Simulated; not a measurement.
# BPrPd3, PBEsol: a self-consistent calculation at fixed positions

Program: an electronic-structure code (development build), plane waves with its own PAW datasets. The cell is strained, with displaced atoms. It was generated, and needn't be a real material.

## Input

Lengths are in Å, energies in eV and positions fractional. Keys for the starting density, mixing and convergence are left out.

```yaml
crystal:
  lattice:
    - [4.244499, 0.119165, -0.067827]
    - [0.119165, 4.153066, -0.022431]
    - [-0.067827, -0.022431, 4.161529]
  atoms:
    - { symbol: B, position: [0.527439, 0.479994, 0.495686] }
    - { symbol: Pr, position: [0.040687, 0.035136, 0.965969] }
    - { symbol: Pd, position: [0.998731, 0.462326, 0.478522] }
    - { symbol: Pd, position: [0.50949, 0.01765, 0.513884] }
    - { symbol: Pd, position: [0.532711, 0.537845, 0.964251] }
kpoints:
  mp_grid: { grid: [4, 4, 4], shift: [0.5, 0.5, 0.0] }
magnetization:
  spin_polarized: false
scf:
  occupations: { method: fermi_dirac, width: 0.1262 }
  lower_state_search: "off"
hamiltonian:
  pseudopotentials: { kind: paw }
  xc: pbesol
basis:
  ecutwfc: 420
```

## Result

- Free energy: -27715.4991 eV per cell, -5543.0998 eV per atom (its zero depends on the PAW datasets)
- Energy extrapolated to zero smearing: -27715.1677 eV per cell
- Valence electrons: 70
- k-points at the start of the run: 32
- Spin: not polarised

Electrons near each atom are the smooth valence density's integral over a sphere (radii in Å: B 1.15, Pr 1.40, Pd 1.40). The spheres may overlap, only waves up to 11 Å⁻¹ are summed, and the values aren't ionic charges.

| Atom | Electrons |
|---|---|
| B 1 | 3.50 |
| Pr 2 | 10.63 |
| Pd 3 | 17.70 |
| Pd 4 | 17.75 |
| Pd 5 | 17.70 |

Long-wave Fourier components of the smooth valence density, as its integral over the cell times exp(-iG·r), in electrons:

| h k l | d, Å | Re | Im |
|---|---|---|---|
| 1 0 0 | 4.238 | -8.01 | 2.15 |
| 0 0 1 | 4.160 | -8.43 | 4.18 |
| 0 1 0 | 4.148 | -7.55 | -3.61 |
| 1 1 0 | 3.052 | -5.93 | -8.64 |
| 1 0 -1 | 3.017 | -4.18 | 3.86 |
| 0 1 -1 | 2.951 | -4.06 | 4.43 |
| 0 1 1 | 2.924 | -5.29 | 6.73 |
| 1 0 1 | 2.922 | -4.75 | -3.96 |
| 1 -1 0 | 2.884 | -4.49 | 1.76 |
| 1 1 -1 | 2.496 | 29.3 | -8.37 |
| 1 1 1 | 2.426 | 30.1 | -1.93 |
| 1 -1 -1 | 2.387 | 29.9 | -4.43 |
| 1 -1 1 | 2.353 | 29.9 | 2.08 |
| 2 0 0 | 2.119 | 26.3 | -5.59 |

This state isn't known to be the ground state.
